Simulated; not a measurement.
# ScPt, PBE: a self-consistent calculation at fixed positions

Program: an electronic-structure code (development build), plane waves with its own PAW datasets. The cell is a known structure type with other elements put in, then strained and with its atoms displaced. It was generated, and needn't be a real material.

## Input

Lengths are in Å, energies in eV and positions fractional. Keys for the starting density, mixing and convergence are left out.

```yaml
crystal:
  lattice:
    - [3.338353, -0.001504, 0.003505]
    - [-0.001504, 3.334211, 0.001075]
    - [0.003505, 0.001075, 3.340033]
  atoms:
    - { symbol: Sc, position: [0.510634, 0.51769, 0.517079] }
    - { symbol: Pt, position: [0.97353, 0.034684, 0.036913] }
kpoints:
  mp_grid: { grid: [5, 5, 5], shift: [0.0, 0.0, 0.5] }
magnetization:
  spin_polarized: false
scf:
  occupations: { method: fermi_dirac }
  lower_state_search: "off"
hamiltonian:
  pseudopotentials: { kind: paw }
  xc: pbe
basis:
  ecutwfc: 420
```

## Result

- Free energy: -14661.1831 eV per cell, -7330.5915 eV per atom (its zero depends on the PAW datasets)
- Energy extrapolated to zero smearing: -14661.1510 eV per cell
- Valence electrons: 29
- k-points at the start of the run: 63
- Spin: not polarised

Electrons near each atom are the smooth valence density's integral over a sphere (radii in Å: Sc 1.40, Pt 1.40). The spheres may overlap, only waves up to 11 Å⁻¹ are summed, and the values aren't ionic charges.

| Atom | Electrons |
|---|---|
| Sc 1 | 9.58 |
| Pt 2 | 16.97 |

Long-wave Fourier components of the smooth valence density, as its integral over the cell times exp(-iG·r), in electrons:

| h k l | d, Å | Re | Im |
|---|---|---|---|
| 0 0 1 | 3.340 | 4.77 | -2.02 |
| 1 0 0 | 3.338 | 4.93 | 2.47 |
| 0 1 0 | 3.334 | 4.84 | -1.83 |
| 1 0 1 | 2.364 | 13.1 | -1.40 |
| 0 1 1 | 2.361 | 12.2 | -4.65 |
| 1 -1 0 | 2.360 | 12.6 | 3.31 |
| 0 1 -1 | 2.359 | 13.2 | 0.10 |
| 1 0 -1 | 2.359 | 12.5 | 3.39 |
| 1 1 0 | 2.358 | 13.1 | -1.30 |
| 1 -1 1 | 1.928 | 1.94 | 1.13 |
| 1 1 1 | 1.928 | 1.93 | -0.55 |
| 1 -1 -1 | 1.927 | 0.96 | 2.80 |
| 1 1 -1 | 1.925 | 1.91 | 1.32 |
| 0 0 2 | 1.670 | 6.86 | -2.61 |

This state isn't known to be the ground state.
